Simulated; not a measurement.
# Na2Au2O4, a composed functional: a self-consistent calculation at fixed positions

Program: an electronic-structure code (development build), plane waves with its own PAW datasets. The cell is disordered. It was generated, and needn't be a real material.

## Input

Lengths are in Å, energies in eV and positions fractional. Keys for the starting density, mixing and convergence are left out.

```yaml
crystal:
  lattice:
    - [5.587347, -0.64062, 0.269857]
    - [-0.443488, 5.317333, -0.71822]
    - [-1.104616, -0.261404, 4.867667]
  atoms:
    - { symbol: Na, position: [0.526865, 0.862963, 0.895972] }
    - { symbol: Na, position: [0.677676, 0.349132, 0.414719] }
    - { symbol: Au, position: [0.09557, 0.059303, 0.10607] }
    - { symbol: Au, position: [0.249765, 0.613943, 0.300024] }
    - { symbol: O, position: [0.886567, 0.824004, 0.649907] }
    - { symbol: O, position: [0.957503, 0.405414, 0.891962] }
    - { symbol: O, position: [0.185462, 0.990299, 0.56946] }
    - { symbol: O, position: [0.134243, 0.329416, 0.602305] }
kpoints:
  mp_grid: { grid: [4, 4, 4], shift: [0.0, 0.0, 0.0] }
magnetization:
  spin_polarized: false
scf:
  occupations: { method: fermi_dirac }
  lower_state_search: "off"
hamiltonian:
  pseudopotentials: { kind: paw }
  xc: { exchange: { rpw86: 0.85, pbe: 0.15 }, correlation: pbe }
basis:
  ecutwfc: 420
```

## Result

- Free energy: -31699.8156 eV per cell, -3962.4770 eV per atom (its zero depends on the PAW datasets)
- Energy extrapolated to zero smearing: -31699.7471 eV per cell
- Valence electrons: 80
- k-points at the start of the run: 36
- Spin: not polarised

Electrons near each atom are the smooth valence density's integral over a sphere (radii in Å: Na 1.40, Au 1.40, O 0.95). The spheres may overlap, only waves up to 11 Å⁻¹ are summed, and the values aren't ionic charges.

| Atom | Electrons |
|---|---|
| Na 1 | 8.23 |
| Na 2 | 8.19 |
| Au 3 | 17.59 |
| Au 4 | 17.65 |
| O 5 | 5.32 |
| O 6 | 5.31 |
| O 7 | 5.30 |
| O 8 | 5.28 |

Long-wave Fourier components of the smooth valence density, as its integral over the cell times exp(-iG·r), in electrons:

| h k l | d, Å | Re | Im |
|---|---|---|---|
| 1 0 0 | 5.397 | 17.4 | -20.9 |
| 0 1 0 | 5.164 | 3.99 | 1.74 |
| 0 0 1 | 4.825 | -1.24 | -10.4 |
| 1 -1 0 | 4.263 | 0.63 | 7.33 |
| 1 0 -1 | 4.035 | 18.9 | 0.55 |
| 0 1 -1 | 3.950 | 14.0 | -6.00 |
| 1 1 0 | 3.359 | 10.4 | -10.7 |
| 1 0 1 | 3.277 | -10.6 | -1.38 |
| 0 1 1 | 3.214 | 12.0 | 7.67 |
| 1 -1 1 | 3.203 | 3.80 | 9.10 |
| 1 -1 -1 | 3.187 | 3.20 | 5.29 |
| 1 1 -1 | 3.172 | -12.2 | 8.97 |
| 2 0 0 | 2.699 | -3.99 | -17.3 |
| 2 -1 0 | 2.661 | 23.9 | -6.69 |

This state isn't known to be the ground state.
